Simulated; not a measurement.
# Sn, r2SCAN with spin-orbit coupling: a self-consistent calculation at fixed positions

Program: an electronic-structure code (development build), plane waves with its own PAW datasets. The cell is a known structure type with other elements put in, at an estimated volume. It was generated, and needn't be a real material.

## Input

Lengths are in Å, energies in eV and positions fractional. Keys for the starting density, mixing and convergence are left out.

```yaml
crystal:
  lattice:
    - [0.0, 2.340562, 2.340562]
    - [0.0, -2.340562, 2.340562]
    - [2.340581, 2.340562, 0.0]
  atoms:
    - { symbol: Sn, position: [0.0, 0.0, 0.0] }
kpoints:
  mp_grid: { grid: [7, 7, 8], shift: [0.5, 0.5, 0.5] }
magnetization:
  noncollinear: true
  spin_orbit: true
scf:
  occupations: { method: fermi_dirac }
hamiltonian:
  pseudopotentials: { kind: paw_fr }
  xc: r2scan
basis:
  ecutwfc: 500
```

## Result

- Free energy: -6028.1817 eV per cell, -6028.1817 eV per atom (its zero depends on the PAW datasets)
- Energy extrapolated to zero smearing: -6028.1733 eV per cell
- Valence electrons: 14
- k-points at the start of the run: 112
- Spin: spinor wavefunctions, with every site's spin moment under 0.01 μB

Electrons near each atom are the smooth valence density's integral over a sphere (radii in Å: Sn 1.40). The spheres may overlap, only waves up to 11 Å⁻¹ are summed, and the values aren't ionic charges.

| Atom | Electrons |
|---|---|
| Sn 1 | 12.16 |

Long-wave Fourier components of the smooth valence density, as its integral over the cell times exp(-iG·r), in electrons:

| h k l | d, Å | Re | Im |
|---|---|---|---|
| 0 1 0 | 2.703 | 7.38 | 0.00 |
| 0 1 -1 | 2.703 | 7.37 | 0.00 |
| 1 0 0 | 2.703 | 7.38 | 0.00 |
| 1 0 1 | 2.703 | 7.37 | 0.00 |
| 0 0 1 | 2.341 | 6.32 | 0.00 |
| 1 1 0 | 2.341 | 6.31 | 0.00 |
| 1 -1 1 | 2.341 | 6.31 | 0.00 |
| 1 1 1 | 1.655 | 3.94 | 0.00 |
| 1 1 -1 | 1.655 | 3.94 | 0.00 |
| 1 -1 0 | 1.655 | 3.94 | 0.00 |
| 1 -1 2 | 1.655 | 3.94 | 0.00 |
| 0 2 -1 | 1.655 | 3.94 | 0.00 |
| 2 0 1 | 1.655 | 3.94 | 0.00 |
| 0 1 1 | 1.411 | 2.89 | 0.00 |

This state isn't known to be the ground state.
